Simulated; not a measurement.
# Ba3In2Br2O5, PBE: a self-consistent calculation at fixed positions

Program: an electronic-structure code (development build), plane waves with its own PAW datasets. The cell is strained, with displaced atoms. It was generated, and needn't be a real material.

## Input

Lengths are in Å, energies in eV and positions fractional. Keys for the starting density, mixing and convergence are left out.

```yaml
crystal:
  lattice:
    - [0.058505, 4.230856, 0.060488]
    - [4.235627, 0.058505, -0.006945]
    - [2.16817, 1.960888, -13.205636]
  atoms:
    - { symbol: Ba, position: [0.515253, 0.503861, 0.991855] }
    - { symbol: Ba, position: [0.323914, 0.364323, 0.308318] }
    - { symbol: Ba, position: [0.65883, 0.661745, 0.687283] }
    - { symbol: In, position: [0.101998, 0.103726, 0.842393] }
    - { symbol: In, position: [0.91922, 0.940595, 0.17351] }
    - { symbol: Br, position: [0.224788, 0.194247, 0.585201] }
    - { symbol: Br, position: [0.81908, 0.792501, 0.409999] }
    - { symbol: O, position: [0.578264, 0.080344, 0.815785] }
    - { symbol: O, position: [0.087259, 0.604341, 0.821628] }
    - { symbol: O, position: [0.452196, 0.922232, 0.171909] }
    - { symbol: O, position: [0.929236, 0.440785, 0.186448] }
    - { symbol: O, position: [0.007986, 0.004622, 0.001753] }
kpoints:
  mp_grid: { grid: [4, 4, 2], shift: [0.0, 0.5, 0.0] }
magnetization:
  spin_polarized: false
scf:
  occupations: { method: fermi_dirac }
  lower_state_search: "off"
hamiltonian:
  pseudopotentials: { kind: paw }
  xc: pbe
basis:
  ecutwfc: 420
```

## Result

- Free energy: -37459.9096 eV per cell, -3121.6591 eV per atom (its zero depends on the PAW datasets)
- Energy extrapolated to zero smearing: -37459.9096 eV per cell
- Valence electrons: 100
- k-points at the start of the run: 16
- Spin: not polarised

Electrons near each atom are the smooth valence density's integral over a sphere (radii in Å: Ba 1.40, In 1.40, Br 1.40, O 0.95). The spheres may overlap, only waves up to 11 Å⁻¹ are summed, and the values aren't ionic charges.

| Atom | Electrons |
|---|---|
| Ba 1 | 7.32 |
| Ba 2 | 7.45 |
| Ba 3 | 7.41 |
| In 4 | 11.75 |
| In 5 | 11.70 |
| Br 6 | 6.14 |
| Br 7 | 6.14 |
| O 8 | 5.67 |
| O 9 | 5.65 |
| O 10 | 5.66 |
| O 11 | 5.67 |
| O 12 | 5.61 |

Long-wave Fourier components of the smooth valence density, as its integral over the cell times exp(-iG·r), in electrons:

| h k l | d, Å | Re | Im |
|---|---|---|---|
| 0 0 1 | 13.228 | 19.7 | -0.41 |
| 0 0 2 | 6.614 | -18.1 | 1.43 |
| 0 0 3 | 4.410 | -17.5 | 3.65 |
| 1 0 0 | 4.194 | 12.3 | -1.02 |
| 0 1 1 | 4.184 | 12.4 | -1.16 |
| 0 1 0 | 4.179 | 12.5 | -0.44 |
| 1 0 1 | 4.157 | 12.4 | -2.95 |
| 1 0 -1 | 3.856 | 1.94 | 2.00 |
| 0 1 2 | 3.823 | 4.59 | -2.16 |
| 0 1 -1 | 3.812 | 4.37 | -0.91 |
| 1 0 2 | 3.772 | 5.39 | 1.00 |
| 1 0 -2 | 3.350 | -9.49 | -2.51 |
| 0 1 3 | 3.312 | -7.54 | 0.78 |
| 0 0 4 | 3.307 | -6.56 | 1.84 |

This state isn't known to be the ground state.
